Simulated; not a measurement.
# Sm4As4Rb4, r2SCAN +U: a self-consistent calculation at fixed positions

Program: an electronic-structure code (development build), plane waves with its own PAW datasets. The cell is a known structure type with other elements put in, at an estimated volume. It was generated, and needn't be a real material.

## Input

Lengths are in Å, energies in eV and positions fractional. Keys for the starting density, mixing and convergence are left out.

```yaml
crystal:
  lattice:
    - [8.006572, 0.0, 0.0]
    - [0.0, 4.290316, 0.0]
    - [0.0, 0.0, 10.500612]
  atoms:
    - { symbol: Sm, position: [0.22726, 0.25, 0.34182] }
    - { symbol: Sm, position: [0.27274, 0.75, 0.84182] }
    - { symbol: Sm, position: [0.72726, 0.25, 0.15818] }
    - { symbol: Sm, position: [0.77274, 0.75, 0.65818] }
    - { symbol: As, position: [0.09371, 0.25, 0.03897] }
    - { symbol: As, position: [0.40629, 0.75, 0.53897] }
    - { symbol: As, position: [0.59371, 0.25, 0.46103] }
    - { symbol: As, position: [0.90629, 0.75, 0.96103] }
    - { symbol: Rb, position: [0.08757, 0.25, 0.6491] }
    - { symbol: Rb, position: [0.41243, 0.75, 0.1491] }
    - { symbol: Rb, position: [0.58757, 0.25, 0.8509] }
    - { symbol: Rb, position: [0.91243, 0.75, 0.3509] }
kpoints:
  mp_grid: { grid: [3, 4, 2], shift: [0.5, 0.5, 0.0] }
magnetization:
  spin_polarized: false
scf:
  occupations: { method: fermi_dirac }
hamiltonian:
  pseudopotentials: { kind: paw }
  xc: r2scan
  hubbard:
    projectors: all-electron-ortho-atomic
    sites: [{ species: As, l: p, u_eff: 2.89 }]
basis:
  ecutwfc: 500
```

## Result

- Free energy: -65571.7672 eV per cell, -5464.3139 eV per atom (its zero depends on the PAW datasets)
- Energy extrapolated to zero smearing: -65571.4685 eV per cell
- Valence electrons: 160
- k-points at the start of the run: 12 (the crystal's symmetry wasn't imposed)
- Spin: not polarised

Electrons near each atom are the smooth valence density's integral over a sphere (radii in Å: Sm 1.40, As 1.40, Rb 1.40). The spheres may overlap, only waves up to 11 Å⁻¹ are summed, and the values aren't ionic charges.

| Atom | Electrons |
|---|---|
| Sm 1 | 13.77 |
| Sm 2 | 13.77 |
| Sm 3 | 13.77 |
| Sm 4 | 13.77 |
| As 5 | 13.96 |
| As 6 | 13.96 |
| As 7 | 13.96 |
| As 8 | 13.96 |
| Rb 9 | 7.56 |
| Rb 10 | 7.56 |
| Rb 11 | 7.56 |
| Rb 12 | 7.56 |

Eigenvalues of the Hubbard occupation matrices (for one spin):

- As 5 4p: 0.51 0.61 0.71
- As 6 4p: 0.51 0.61 0.71
- As 7 4p: 0.51 0.61 0.71
- As 8 4p: 0.51 0.61 0.71

Long-wave Fourier components of the smooth valence density, as its integral over the cell times exp(-iG·r), in electrons:

| h k l | d, Å | Re | Im |
|---|---|---|---|
| 1 0 1 | 6.367 | 25.2 | 0.00 |
| 1 0 -1 | 6.367 | 25.2 | 0.00 |
| 0 0 2 | 5.250 | 17.8 | 0.00 |
| 1 0 2 | 4.391 | 17.0 | 0.00 |
| 1 0 -2 | 4.391 | -17.0 | 0.00 |
| 2 0 0 | 4.003 | -13.9 | 0.00 |
| 0 1 1 | 3.972 | -30.3 | 0.00 |
| 0 1 -1 | 3.972 | 30.3 | 0.00 |
| 2 0 1 | 3.741 | -5.19 | 0.00 |
| 2 0 -1 | 3.741 | 5.19 | 0.00 |
| 1 1 1 | 3.558 | 3.51 | 0.01 |
| 1 1 -1 | 3.558 | 3.51 | -0.01 |
| 1 -1 1 | 3.558 | -3.51 | 0.01 |
| 1 -1 -1 | 3.558 | -3.51 | -0.01 |

This state isn't known to be the ground state.
